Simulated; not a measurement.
# Eu3InO, PBE: a self-consistent calculation at fixed positions

Program: an electronic-structure code (development build), plane waves with its own PAW datasets. The cell is a known structure type with other elements put in, then strained and with its atoms displaced. It was generated, and needn't be a real material.

## Input

Lengths are in Å, energies in eV and positions fractional. Keys for the starting density, mixing and convergence are left out.

```yaml
crystal:
  lattice:
    - [5.224517, 0.211028, 0.102958]
    - [0.211028, 5.124117, -0.053591]
    - [0.102958, -0.053591, 4.921077]
  atoms:
    - { symbol: Eu, position: [0.509588, 0.997012, 0.012245] }
    - { symbol: Eu, position: [0.000399, 0.49342, 0.000122] }
    - { symbol: Eu, position: [0.00891, 0.986869, 0.498146] }
    - { symbol: In, position: [0.498519, 0.501121, 0.493037] }
    - { symbol: O, position: [0.991981, 0.990307, 0.996979] }
kpoints:
  mp_grid: { grid: [4, 4, 4], shift: [0.5, 0.0, 0.5] }
magnetization:
  spin_polarized: false
scf:
  occupations: { method: fermi_dirac }
  lower_state_search: "off"
hamiltonian:
  pseudopotentials: { kind: paw }
  xc: pbe
basis:
  ecutwfc: 420
```

## Result

- Free energy: -32449.1260 eV per cell, -6489.8252 eV per atom (its zero depends on the PAW datasets)
- Energy extrapolated to zero smearing: -32447.8799 eV per cell
- Valence electrons: 70
- k-points at the start of the run: 32
- Spin: not polarised

Electrons near each atom are the smooth valence density's integral over a sphere (radii in Å: Eu 1.40, In 1.40, O 0.95). The spheres may overlap, only waves up to 11 Å⁻¹ are summed, and the values aren't ionic charges.

| Atom | Electrons |
|---|---|
| Eu 1 | 14.74 |
| Eu 2 | 14.75 |
| Eu 3 | 14.78 |
| In 4 | 11.44 |
| O 5 | 5.61 |

Long-wave Fourier components of the smooth valence density, as its integral over the cell times exp(-iG·r), in electrons:

| h k l | d, Å | Re | Im |
|---|---|---|---|
| 1 0 0 | 5.208 | 8.31 | 0.21 |
| 0 1 0 | 5.110 | 8.22 | 1.22 |
| 0 0 1 | 4.917 | 8.13 | -1.55 |
| 1 1 0 | 3.807 | 2.60 | 0.92 |
| 1 0 1 | 3.653 | 2.66 | 2.81 |
| 0 1 -1 | 3.586 | 2.53 | -0.43 |
| 1 -1 0 | 3.506 | 2.50 | -0.07 |
| 1 0 -1 | 3.503 | 2.56 | 0.40 |
| 0 1 1 | 3.502 | 2.55 | -1.39 |
| 1 1 1 | 3.029 | -32.1 | 0.65 |
| 1 1 -1 | 2.992 | -31.8 | -0.13 |
| 1 -1 1 | 2.917 | -30.8 | 2.66 |
| 1 -1 -1 | 2.797 | -29.6 | 1.83 |
| 2 0 0 | 2.604 | 35.7 | -1.45 |

This state isn't known to be the ground state.
